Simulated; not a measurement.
# SrGeO3, PBE: a self-consistent calculation at fixed positions

Program: an electronic-structure code (development build), plane waves with its own PAW datasets. The cell is strained, with displaced atoms. It was generated, and needn't be a real material.

## Input

Lengths are in Å, energies in eV and positions fractional. Keys for the starting density, mixing and convergence are left out.

```yaml
crystal:
  lattice:
    - [3.891528, -0.053245, 0.029735]
    - [-0.053245, 3.860445, 0.065328]
    - [0.029735, 0.065328, 3.800674]
  atoms:
    - { symbol: Sr, position: [0.001241, 0.003233, 0.010155] }
    - { symbol: Ge, position: [0.508737, 0.510291, 0.500328] }
    - { symbol: O, position: [0.996527, 0.503936, 0.492562] }
    - { symbol: O, position: [0.503895, 0.001947, 0.503091] }
    - { symbol: O, position: [0.505677, 0.503823, 0.987838] }
kpoints:
  mp_grid: { grid: [5, 5, 5], shift: [0.0, 0.0, 0.5] }
magnetization:
  spin_polarized: false
scf:
  occupations: { method: fermi_dirac }
  lower_state_search: "off"
hamiltonian:
  pseudopotentials: { kind: paw }
  xc: pbe
basis:
  ecutwfc: 420
```

## Result

- Free energy: -9544.7949 eV per cell, -1908.9590 eV per atom (its zero depends on the PAW datasets)
- Energy extrapolated to zero smearing: -9544.7926 eV per cell
- Valence electrons: 42
- k-points at the start of the run: 63
- Spin: not polarised

Electrons near each atom are the smooth valence density's integral over a sphere (radii in Å: Sr 1.40, Ge 1.40, O 0.95). The spheres may overlap, only waves up to 11 Å⁻¹ are summed, and the values aren't ionic charges.

| Atom | Electrons |
|---|---|
| Sr 1 | 8.08 |
| Ge 2 | 14.17 |
| O 3 | 5.75 |
| O 4 | 5.76 |
| O 5 | 5.77 |

Long-wave Fourier components of the smooth valence density, as the integral over the cell of the density times exp(-iG·r), in electrons:

| h k l | d, Å | Re | Im |
|---|---|---|---|
| 1 0 0 | 3.890 | -9.74 | 0.97 |
| 0 1 0 | 3.858 | -9.72 | 0.76 |
| 0 0 1 | 3.799 | -9.75 | -0.10 |
| 1 -1 0 | 2.778 | 8.95 | -0.06 |
| 0 1 1 | 2.755 | 8.85 | -0.96 |
| 1 0 1 | 2.740 | 8.83 | -1.48 |
| 1 1 0 | 2.702 | 8.68 | -1.27 |
| 1 0 -1 | 2.696 | 8.74 | 0.31 |
| 0 1 -1 | 2.661 | 8.62 | -0.29 |
| 1 -1 -1 | 2.257 | 5.67 | -0.16 |
| 1 1 1 | 2.239 | 5.62 | 0.72 |
| 1 -1 1 | 2.228 | 5.49 | 0.24 |
| 1 1 -1 | 2.166 | 5.14 | 0.33 |
| 2 0 0 | 1.945 | 18.0 | -1.04 |

This state isn't known to be the ground state.
